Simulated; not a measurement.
# Si2Ag2Sr, a composed functional: a self-consistent calculation at fixed positions

Program: an electronic-structure code (development build), plane waves with its own PAW datasets. The cell matches entry 7209362 of the Crystallography Open Database, at 0.982 times its volume per atom.

## Input

Lengths are in Å, energies in eV and positions fractional. Keys for the starting density, mixing and convergence are left out.

```yaml
crystal:
  lattice:
    - [0.0, 4.353507, 0.0]
    - [4.353507, 0.0, 0.0]
    - [2.176753, 2.176753, -5.208305]
  atoms:
    - { symbol: Si, position: [0.389, 0.389, 0.222] }
    - { symbol: Si, position: [0.611, 0.611, 0.778] }
    - { symbol: Ag, position: [0.75, 0.25, 0.5] }
    - { symbol: Ag, position: [0.25, 0.75, 0.5] }
    - { symbol: Sr, position: [0.0, 0.0, 0.0] }
kpoints:
  mp_grid: { grid: [3, 3, 2], shift: [0, 0, 0] }
magnetization:
  spin_polarized: false
scf:
  occupations: { method: fermi_dirac }
hamiltonian:
  pseudopotentials: { kind: paw }
  xc:
    exchange: pbe
    correlation: pbe
    exx: { coeff: 0.435, omega: 0.16 }
basis:
  ecutwfc: 420
```

## Result

The hybrid ran on the mesh above. Its free energy and density were then corrected to a 5×5×4 mesh, by adding the change that a PBE run showed between the two meshes.

- Free energy: -20015.8638 eV per cell, -4003.1728 eV per atom (its zero depends on the PAW datasets)
- Valence electrons: 56
- k-points at the start of the run: 8
- Spin: not polarised

Electrons near each atom are the smooth valence density's integral over a sphere (radii in Å: Si 1.40, Ag 1.40, Sr 1.40). The spheres may overlap, only waves up to 11 Å⁻¹ are summed, and the values aren't ionic charges.

| Atom | Electrons |
|---|---|
| Si 1 | 3.41 |
| Si 2 | 3.41 |
| Ag 3 | 18.25 |
| Ag 4 | 18.25 |
| Sr 5 | 8.06 |

Long-wave Fourier components of the smooth valence density, as its integral over the cell times exp(-iG·r), in electrons:

| h k l | d, Å | Re | Im |
|---|---|---|---|
| 0 0 1 | 5.208 | -24.5 | 0.00 |
| 0 1 0 | 4.017 | 3.11 | 0.00 |
| 0 1 1 | 4.017 | 3.09 | 0.00 |
| 1 0 0 | 4.017 | 3.11 | 0.00 |
| 1 0 1 | 4.017 | 3.09 | 0.00 |
| 1 1 1 | 3.078 | -18.8 | 0.00 |
| 1 -1 0 | 3.078 | -18.8 | 0.00 |
| 0 1 2 | 2.715 | 4.73 | 0.00 |
| 0 1 -1 | 2.715 | 4.73 | 0.00 |
| 1 0 2 | 2.715 | 4.73 | 0.00 |
| 1 0 -1 | 2.715 | 4.73 | 0.00 |
| 1 1 0 | 2.650 | 27.1 | 0.00 |
| 1 1 2 | 2.650 | 27.1 | 0.00 |
| 1 -1 1 | 2.650 | 27.1 | 0.00 |

This state isn't known to be the ground state.
